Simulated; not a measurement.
# Cl8Cs2Pd2, r2SCAN with spin-orbit coupling: a self-consistent calculation at fixed positions

Program: an electronic-structure code (development build), plane waves with its own PAW datasets. The cell is a known structure type with other elements put in, then strained and with its atoms displaced. It was generated, and needn't be a real material.

## Input

Lengths are in Å, energies in eV and positions fractional. Keys for the starting density, mixing and convergence are left out.

```yaml
crystal:
  lattice:
    - [0.192619, 5.943895, 0.148409]
    - [1.192965, -2.774407, 5.8718]
    - [10.187031, 0.318529, -0.184155]
  atoms:
    - { symbol: Cl, position: [0.315098, 0.041325, 0.142531] }
    - { symbol: Cl, position: [0.774472, 0.956466, 0.35811] }
    - { symbol: Cl, position: [0.683516, 0.965614, 0.852945] }
    - { symbol: Cl, position: [0.229196, 0.045856, 0.643735] }
    - { symbol: Cs, position: [0.718702, 0.497119, 0.751833] }
    - { symbol: Cs, position: [0.276722, 0.495834, 0.250261] }
    - { symbol: Cl, position: [0.159575, 0.369875, 0.930083] }
    - { symbol: Cl, position: [0.298601, 0.628276, 0.566217] }
    - { symbol: Cl, position: [0.832474, 0.62471, 0.070929] }
    - { symbol: Cl, position: [0.704468, 0.370213, 0.432745] }
    - { symbol: Pd, position: [0.989937, 0.99092, 0.000693] }
    - { symbol: Pd, position: [0.499799, 0.995327, 0.495315] }
kpoints:
  mp_grid: { grid: [4, 3, 2], shift: [0.5, 0.5, 0.5] }
magnetization:
  noncollinear: true
  spin_orbit: true
scf:
  occupations: { method: gaussian, width: 0.1045 }
hamiltonian:
  pseudopotentials: { kind: paw_fr }
  xc: r2scan
basis:
  ecutwfc: 500
```

## Result

- Free energy: -33981.2661 eV per cell, -2831.7722 eV per atom (its zero depends on the PAW datasets)
- Energy extrapolated to zero smearing: -33981.2160 eV per cell
- Valence electrons: 110
- k-points at the start of the run: 12
- Spin: spinor wavefunctions, with every site's spin moment under 0.01 μB

Electrons near each atom are the smooth valence density's integral over a sphere (radii in Å: Cl 1.28, Cs 1.40, Pd 1.40). The spheres may overlap, only waves up to 11 Å⁻¹ are summed, and the values aren't ionic charges.

| Atom | Electrons |
|---|---|
| Cl 1 | 6.14 |
| Cl 2 | 6.24 |
| Cl 3 | 6.15 |
| Cl 4 | 6.19 |
| Cs 5 | 6.69 |
| Cs 6 | 6.69 |
| Cl 7 | 6.21 |
| Cl 8 | 6.25 |
| Cl 9 | 6.25 |
| Cl 10 | 6.23 |
| Pd 11 | 17.25 |
| Pd 12 | 17.50 |

Long-wave Fourier components of the smooth valence density, as its integral over the cell times exp(-iG·r), in electrons:

| h k l | d, Å | Re | Im |
|---|---|---|---|
| 0 0 1 | 9.985 | -0.16 | -0.48 |
| 0 1 0 | 5.962 | 25.0 | 0.55 |
| 0 1 1 | 5.615 | 0.40 | -0.09 |
| 1 0 0 | 5.423 | -2.70 | 1.04 |
| 1 -1 0 | 5.201 | 2.19 | 0.53 |
| 1 0 1 | 5.060 | 31.8 | 1.08 |
| 0 0 2 | 4.992 | 27.6 | 0.86 |
| 0 1 -1 | 4.735 | -0.45 | 0.43 |
| 1 -1 -1 | 4.687 | 30.7 | -0.68 |
| 1 -1 1 | 4.542 | 34.1 | -0.52 |
| 1 0 -1 | 4.518 | 35.1 | 0.82 |
| 0 1 2 | 4.250 | 30.6 | 2.06 |
| 1 0 2 | 3.947 | -14.6 | 0.10 |
| 1 -1 -2 | 3.672 | 13.8 | 1.68 |

A later search on this cell and these settings reached a state 9.0 meV per atom lower, so the state above isn't the ground state.
